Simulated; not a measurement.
# H2Y2Pt, PBE: a self-consistent calculation at fixed positions

Program: an electronic-structure code (development build), plane waves with its own PAW datasets. The cell is a known structure type with other elements put in, then strained and with its atoms displaced. It was generated, and needn't be a real material.

## Input

Lengths are in Å, energies in eV and positions fractional. Keys for the starting density, mixing and convergence are left out.

```yaml
crystal:
  lattice:
    - [1.999314, 3.399571, -0.078505]
    - [-1.883189, 3.332527, -0.031064]
    - [-0.07783, -0.103783, 6.198402]
  atoms:
    - { symbol: H, position: [0.330644, 0.350508, 0.588145] }
    - { symbol: H, position: [0.687287, 0.633853, 0.371381] }
    - { symbol: "Y", position: [0.303706, 0.349816, 0.237291] }
    - { symbol: "Y", position: [0.615078, 0.67054, 0.788286] }
    - { symbol: Pt, position: [0.988293, 0.989083, 0.006471] }
kpoints:
  mp_grid: { grid: [5, 5, 3], shift: [0.0, 0.0, 0.5] }
magnetization:
  spin_polarized: false
scf:
  occupations: { method: fermi_dirac, width: 0.0173 }
  lower_state_search: "off"
hamiltonian:
  pseudopotentials: { kind: paw }
  xc: pbe
basis:
  ecutwfc: 420
```

## Result

- Free energy: -20254.4328 eV per cell, -4050.8866 eV per atom (its zero depends on the PAW datasets)
- Energy extrapolated to zero smearing: -20254.4318 eV per cell
- Valence electrons: 42
- k-points at the start of the run: 38
- Spin: not polarised

Electrons near each atom are the smooth valence density's integral over a sphere (radii in Å: H 0.66, Y 1.40, Pt 1.40). The spheres may overlap, only waves up to 11 Å⁻¹ are summed, and the values aren't ionic charges.

| Atom | Electrons |
|---|---|
| H 1 | 0.65 |
| H 2 | 0.63 |
| Y 3 | 9.11 |
| Y 4 | 9.09 |
| Pt 5 | 17.43 |

Long-wave Fourier components of the smooth valence density, as its integral over the cell times exp(-iG·r), in electrons:

| h k l | d, Å | Re | Im |
|---|---|---|---|
| 0 0 1 | 6.195 | 17.3 | -1.08 |
| 1 0 0 | 3.411 | 4.87 | -0.80 |
| 1 1 0 | 3.363 | 6.48 | 0.84 |
| 0 1 0 | 3.313 | 4.57 | 1.14 |
| 0 0 2 | 3.097 | 1.35 | 0.84 |
| 1 0 -1 | 3.037 | 17.9 | 3.84 |
| 1 1 -1 | 2.997 | 2.25 | -0.97 |
| 1 0 1 | 2.942 | 2.83 | -1.21 |
| 0 1 1 | 2.927 | 2.75 | 1.94 |
| 1 1 1 | 2.916 | 18.6 | 1.96 |
| 0 1 -1 | 2.916 | 18.1 | 1.29 |
| 1 0 -2 | 2.337 | 14.4 | 3.36 |
| 1 1 -2 | 2.316 | 7.38 | 2.33 |
| 0 1 2 | 2.268 | 8.52 | -0.78 |

This state isn't known to be the ground state.
